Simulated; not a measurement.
# RuGa, r2SCAN: a self-consistent calculation at fixed positions

Program: an electronic-structure code (development build), plane waves with its own PAW datasets. The cell is a crystal's, with a point defect. It was generated, and needn't be a real material.

## Input

Lengths are in Å, energies in eV and positions fractional. Keys for the starting density, mixing and convergence are left out.

```yaml
crystal:
  lattice:
    - [3.029945, -0.007668, 0.004391]
    - [-0.007668, 3.018717, 0.004212]
    - [0.004391, 0.004212, 3.021341]
  atoms:
    - { symbol: Ru, position: [0.553397, 0.514428, 0.465304] }
    - { symbol: Ga, position: [0.956395, 0.972034, 0.034271] }
kpoints:
  mp_grid: { grid: [6, 6, 6], shift: [0.0, 0.0, 0.0] }
magnetization:
  spin_polarized: false
scf:
  occupations: { method: fermi_dirac, width: 0.0653 }
  lower_state_search: "off"
hamiltonian:
  pseudopotentials: { kind: paw }
  xc: r2scan
basis:
  ecutwfc: 500
```

## Result

- Free energy: -9681.0398 eV per cell, -4840.5199 eV per atom (its zero depends on the PAW datasets)
- Energy extrapolated to zero smearing: -9681.0271 eV per cell
- Valence electrons: 29
- k-points at the start of the run: 112
- Spin: not polarised

Electrons near each atom are the smooth valence density's integral over a sphere (radii in Å: Ru 1.40, Ga 1.40). The spheres may overlap, only waves up to 11 Å⁻¹ are summed, and the values aren't ionic charges.

| Atom | Electrons |
|---|---|
| Ru 1 | 15.41 |
| Ga 2 | 12.64 |

Long-wave Fourier components of the smooth valence density, as the integral over the cell of the density times exp(-iG·r), in electrons:

| h k l | d, Å | Re | Im |
|---|---|---|---|
| 1 0 0 | 3.030 | -0.45 | 5.77 |
| 0 0 1 | 3.021 | -0.63 | -4.11 |
| 0 1 0 | 3.019 | -0.75 | 2.51 |
| 1 -1 0 | 2.144 | 13.5 | -0.84 |
| 1 0 1 | 2.143 | 13.7 | -0.33 |
| 0 1 1 | 2.139 | 13.6 | 0.52 |
| 1 0 -1 | 2.136 | 11.8 | 0.08 |
| 1 1 0 | 2.133 | 12.3 | 0.54 |
| 0 1 -1 | 2.132 | 12.8 | 0.84 |
| 1 -1 1 | 1.748 | 1.65 | -0.61 |
| 1 -1 -1 | 1.748 | 1.87 | 3.93 |
| 1 1 1 | 1.746 | 1.63 | 2.37 |
| 1 1 -1 | 1.739 | 1.30 | 6.48 |
| 2 0 0 | 1.515 | 7.11 | 0.87 |

This state isn't known to be the ground state.
